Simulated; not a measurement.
# YCa3, PBE: a self-consistent calculation at fixed positions

Program: an electronic-structure code (development build), plane waves with its own PAW datasets. The cell is a known structure type with other elements put in, then strained and with its atoms displaced. It was generated, and needn't be a real material.

## Input

Lengths are in Å, energies in eV and positions fractional. Keys for the starting density, mixing and convergence are left out.

```yaml
crystal:
  lattice:
    - [4.725955, 0.000597, 0.004149]
    - [0.000597, 4.733257, -0.003743]
    - [0.004149, -0.003743, 4.72572]
  atoms:
    - { symbol: "Y", position: [0.931417, 0.976725, 0.008618] }
    - { symbol: Ca, position: [0.022149, 0.47369, 0.501067] }
    - { symbol: Ca, position: [0.471852, 0.96927, 0.455885] }
    - { symbol: Ca, position: [0.48813, 0.494767, 0.975557] }
kpoints:
  mp_grid: { grid: [4, 4, 4], shift: [0.0, 0.5, 0.5] }
magnetization:
  spin_polarized: false
scf:
  occupations: { method: fermi_dirac }
  lower_state_search: "off"
hamiltonian:
  pseudopotentials: { kind: paw }
  xc: pbe
basis:
  ecutwfc: 420
```

## Result

- Free energy: -9296.6325 eV per cell, -2324.1581 eV per atom (its zero depends on the PAW datasets)
- Energy extrapolated to zero smearing: -9296.5381 eV per cell
- Valence electrons: 41
- k-points at the start of the run: 32
- Spin: not polarised

Electrons near each atom are the smooth valence density's integral over a sphere (radii in Å: Y 1.40, Ca 1.40). The spheres may overlap, only waves up to 11 Å⁻¹ are summed, and the values aren't ionic charges.

| Atom | Electrons |
|---|---|
| Y 1 | 9.03 |
| Ca 2 | 8.64 |
| Ca 3 | 8.66 |
| Ca 4 | 8.66 |

Long-wave Fourier components of the smooth valence density, as its integral over the cell times exp(-iG·r), in electrons:

| h k l | d, Å | Re | Im |
|---|---|---|---|
| 0 1 0 | 4.733 | 0.14 | 1.10 |
| 1 0 0 | 4.726 | -0.38 | 0.34 |
| 0 0 1 | 4.726 | 0.45 | -1.30 |
| 0 1 -1 | 3.347 | -0.38 | 3.38 |
| 1 1 0 | 3.345 | -0.82 | 1.44 |
| 1 0 1 | 3.345 | -1.02 | 4.24 |
| 1 -1 0 | 3.344 | -0.20 | 3.73 |
| 0 1 1 | 3.342 | 0.41 | -2.33 |
| 1 0 -1 | 3.339 | -0.90 | 3.31 |
| 1 -1 1 | 2.733 | 19.4 | 1.82 |
| 1 1 1 | 2.730 | 18.1 | 6.83 |
| 1 1 -1 | 2.730 | 19.0 | 3.15 |
| 1 -1 -1 | 2.727 | 19.2 | -1.99 |
| 0 2 0 | 2.367 | 16.7 | 4.59 |

This state isn't known to be the ground state.
